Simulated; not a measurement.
# C2NSiH9, a composed functional: a self-consistent calculation at fixed positions

Program: an electronic-structure code (development build), plane waves with its own PAW datasets. The system is an isolated atom, molecule or cluster in a periodic box.

## Input

Lengths are in Å, energies in eV and positions fractional. Keys for the starting density, mixing and convergence are left out.

```yaml
crystal:
  lattice:
    - [14.305451, 0.0, 0.0]
    - [0.0, 13.849622, 0.0]
    - [0.0, 0.0, 16.089025]
  atoms:
    - { symbol: C, position: [0.519293074, 0.473158281, 0.419201709] }
    - { symbol: "N", position: [0.528008192, 0.427293484, 0.503443301] }
    - { symbol: Si, position: [0.527663818, 0.538169581, 0.576541709] }
    - { symbol: C, position: [0.433848913, 0.511353695, 0.39450145] }
    - { symbol: H, position: [0.543650661, 0.411874941, 0.373926925] }
    - { symbol: H, position: [0.575539601, 0.525429984, 0.412450349] }
    - { symbol: H, position: [0.462595683, 0.396844097, 0.509036996] }
    - { symbol: H, position: [0.512810287, 0.499218887, 0.658391932] }
    - { symbol: H, position: [0.615800954, 0.584579311, 0.566743423] }
    - { symbol: H, position: [0.453950983, 0.603155903, 0.548517186] }
    - { symbol: H, position: [0.384199046, 0.511002296, 0.448417494] }
    - { symbol: H, position: [0.440487514, 0.581977523, 0.373024521] }
    - { symbol: H, position: [0.407340634, 0.471295178, 0.341608068] }
kpoints:
  mp_grid: { grid: [1, 1, 1], shift: [0.0, 0.0, 0.0] }
magnetization:
  spin_polarized: false
scf:
  occupations: { method: fixed }
  lower_state_search: "off"
hamiltonian:
  pseudopotentials: { kind: paw }
  xc: { exchange: r2scan, correlation: pbe }
basis:
  ecutwfc: 500
```

## Result

- Free energy: -1672.5687 eV per cell, -128.6591 eV per atom (its zero depends on the PAW datasets)
- Valence electrons: 26
- k-points at the start of the run: 1
- Spin: not polarised

Electrons near each atom are the smooth valence density's integral over a sphere (radii in Å: C 1.06, N 1.02, Si 1.40, H 0.66). The spheres may overlap, only waves up to 11 Å⁻¹ are summed, and the values aren't ionic charges.

| Atom | Electrons |
|---|---|
| C 1 | 4.83 |
| N 2 | 5.26 |
| Si 3 | 4.16 |
| C 4 | 4.91 |
| H 5 | 0.82 |
| H 6 | 0.91 |
| H 7 | 0.96 |
| H 8 | 0.76 |
| H 9 | 0.77 |
| H 10 | 0.76 |
| H 11 | 0.85 |
| H 12 | 0.95 |
| H 13 | 0.90 |

Long-wave Fourier components of the smooth valence density, as its integral over the cell times exp(-iG·r), in electrons:

| h k l | d, Å | Re | Im |
|---|---|---|---|
| 0 0 1 | 16.089 | -21.9 | -3.91 |
| 1 0 0 | 14.306 | -23.9 | -0.11 |
| 0 1 0 | 13.850 | -23.8 | -1.22 |
| 1 0 1 | 10.691 | 18.4 | 3.22 |
| 1 0 -1 | 10.691 | 21.9 | -3.70 |
| 0 1 1 | 10.496 | 19.1 | 5.12 |
| 0 1 -1 | 10.496 | 20.8 | -2.52 |
| 1 1 0 | 9.950 | 22.2 | 1.61 |
| 1 -1 0 | 9.950 | 21.4 | -1.13 |
| 1 1 1 | 8.463 | -16.2 | -5.05 |
| 1 1 -1 | 8.463 | -21.2 | 2.41 |
| 1 -1 1 | 8.463 | -17.1 | -1.48 |
| 1 -1 -1 | 8.463 | -18.8 | 4.55 |
| 0 0 2 | 8.044 | 12.3 | 5.73 |

This state isn't known to be the ground state.
